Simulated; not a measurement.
# C2OFH4, a composed functional: a self-consistent calculation at fixed positions

Program: an electronic-structure code (development build), plane waves with its own PAW datasets. The system is an isolated atom, molecule or cluster in a periodic box.

## Input

Lengths are in Å, energies in eV and positions fractional. Keys for the starting density, mixing and convergence are left out.

```yaml
crystal:
  lattice:
    - [10.285072, 0.0, 0.0]
    - [0.0, 10.616092, 0.0]
    - [0.0, 0.0, 10.27273]
  atoms:
    - { symbol: C, position: [0.475136589, 0.451716619, 0.415608805], spin: 1.0 }
    - { symbol: C, position: [0.503259592, 0.565621179, 0.508893368], spin: 0.0 }
    - { symbol: O, position: [0.588768807, 0.518840556, 0.605938049], spin: 0.0 }
    - { symbol: F, position: [0.357758418, 0.48518767, 0.36113887], spin: 0.0 }
    - { symbol: H, position: [0.461718319, 0.372665587, 0.479178753], spin: 0.0 }
    - { symbol: H, position: [0.560840963, 0.627334413, 0.451299079], spin: 0.0 }
    - { symbol: H, position: [0.421429316, 0.606358317, 0.552819921], spin: 0.0 }
    - { symbol: H, position: [0.642241582, 0.586496841, 0.63886113], spin: 0.0 }
kpoints:
  mp_grid: { grid: [1, 1, 1], shift: [0.0, 0.0, 0.0] }
magnetization:
  spin_polarized: true
scf:
  occupations: { method: gaussian, width: 0.0285 }
hamiltonian:
  pseudopotentials: { kind: paw }
  xc: { exchange: { rpbe: 0.3, b88: 0.7 }, correlation: lda }
basis:
  ecutwfc: 420
```

## Result

- Free energy: -1973.4189 eV per cell, -246.6774 eV per atom (its zero depends on the PAW datasets)
- Energy extrapolated to zero smearing: -1973.4189 eV per cell
- Valence electrons: 25
- k-points at the start of the run: 1
- Spin: collinear
- Total spin moment of the cell: about 1.0 μB

Electrons near each atom are the smooth valence density's integral over a sphere (radii in Å: C 1.06, O 0.95, F 0.96, H 0.66). The spheres may overlap, only waves up to 11 Å⁻¹ are summed, and the values aren't ionic charges. The spin moments are the program's own, from other spheres that don't overlap.

| Atom | Electrons | Spin moment, μB |
|---|---|---|
| C 1 | 4.45 | 0.17 |
| C 2 | 4.82 | 0.00 |
| O 3 | 5.99 | 0.00 |
| F 4 | 6.81 | 0.09 |
| H 5 | 0.91 | 0.02 |
| H 6 | 0.94 | 0.01 |
| H 7 | 0.95 | 0.01 |
| H 8 | 1.06 | 0.00 |

Long-wave Fourier components of the smooth valence density, as its integral over the cell times exp(-iG·r), in electrons:

| h k l | d, Å | Re | Im |
|---|---|---|---|
| 0 1 0 | 10.616 | -22.8 | 1.38 |
| 1 0 0 | 10.285 | -20.0 | -2.38 |
| 0 0 1 | 10.273 | -19.4 | -2.78 |
| 1 1 0 | 7.387 | 16.7 | 1.06 |
| 1 -1 0 | 7.387 | 19.5 | 3.61 |
| 0 1 1 | 7.382 | 15.6 | 1.24 |
| 0 1 -1 | 7.382 | 19.3 | -4.04 |
| 1 0 1 | 7.268 | 9.42 | 2.69 |
| 1 0 -1 | 7.268 | 22.4 | -0.25 |
| 1 1 1 | 5.997 | -5.48 | -1.06 |
| 1 1 -1 | 5.997 | -21.0 | 1.23 |
| 1 -1 1 | 5.997 | -10.4 | -4.00 |
| 1 -1 -1 | 5.997 | -20.1 | -0.91 |
| 0 2 0 | 5.308 | 17.3 | -2.03 |

This state isn't known to be the ground state.
